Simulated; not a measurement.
# CaBi2Mg2, a composed functional: a self-consistent calculation at fixed positions

Program: an electronic-structure code (development build), plane waves with its own PAW datasets. The cell is a known structure type with other elements put in, at an estimated volume. It was generated, and needn't be a real material.

## Input

Lengths are in Å, energies in eV and positions fractional. Keys for the starting density, mixing and convergence are left out.

```yaml
crystal:
  lattice:
    - [4.651249, 0.0, 0.0]
    - [-2.325625, 4.028103, 0.0]
    - [0.0, 0.0, 7.638845]
  atoms:
    - { symbol: Ca, position: [0.0, 0.0, 0.0] }
    - { symbol: Bi, position: [0.6667, 0.3333, 0.24992] }
    - { symbol: Bi, position: [0.3333, 0.6667, 0.75008] }
    - { symbol: Mg, position: [0.6667, 0.3333, 0.6276] }
    - { symbol: Mg, position: [0.3333, 0.6667, 0.3724] }
kpoints:
  mp_grid: { grid: [5, 5, 3], shift: [0.0, 0.0, 0.5] }
magnetization:
  spin_polarized: false
scf:
  occupations: { method: fermi_dirac, width: 0.0118 }
  lower_state_search: "off"
hamiltonian:
  pseudopotentials: { kind: paw }
  xc: { exchange: b88, correlation: pbe }
basis:
  ecutwfc: 420
```

## Result

- Free energy: -30558.6102 eV per cell, -6111.7220 eV per atom (its zero depends on the PAW datasets)
- Energy extrapolated to zero smearing: -30558.6102 eV per cell
- Valence electrons: 60
- k-points at the start of the run: 24
- Spin: not polarised

Electrons near each atom are the smooth valence density's integral over a sphere (radii in Å: Ca 1.40, Bi 1.40, Mg 1.40). The spheres may overlap, only waves up to 11 Å⁻¹ are summed, and the values aren't ionic charges.

| Atom | Electrons |
|---|---|
| Ca 1 | 8.38 |
| Bi 2 | 13.11 |
| Bi 3 | 13.11 |
| Mg 4 | 8.94 |
| Mg 5 | 8.94 |

Long-wave Fourier components of the smooth valence density, as its integral over the cell times exp(-iG·r), in electrons:

| h k l | d, Å | Re | Im |
|---|---|---|---|
| 0 0 1 | 7.639 | -4.03 | 0.00 |
| 1 0 0 | 4.028 | -11.4 | 0.00 |
| 0 1 0 | 4.028 | -11.4 | 0.00 |
| 1 -1 0 | 4.028 | -11.5 | 0.00 |
| 0 0 2 | 3.819 | -13.8 | 0.00 |
| 1 0 1 | 3.563 | 18.5 | 0.00 |
| 1 0 -1 | 3.563 | 4.72 | 0.00 |
| 0 1 1 | 3.563 | 4.72 | 0.00 |
| 0 1 -1 | 3.563 | 18.5 | 0.00 |
| 1 -1 1 | 3.563 | 4.73 | 0.00 |
| 1 -1 -1 | 3.563 | 18.5 | 0.00 |
| 1 0 2 | 2.772 | 24.4 | 0.00 |
| 1 0 -2 | 2.772 | 0.83 | 0.00 |
| 0 1 2 | 2.772 | 0.83 | 0.00 |

This state isn't known to be the ground state.
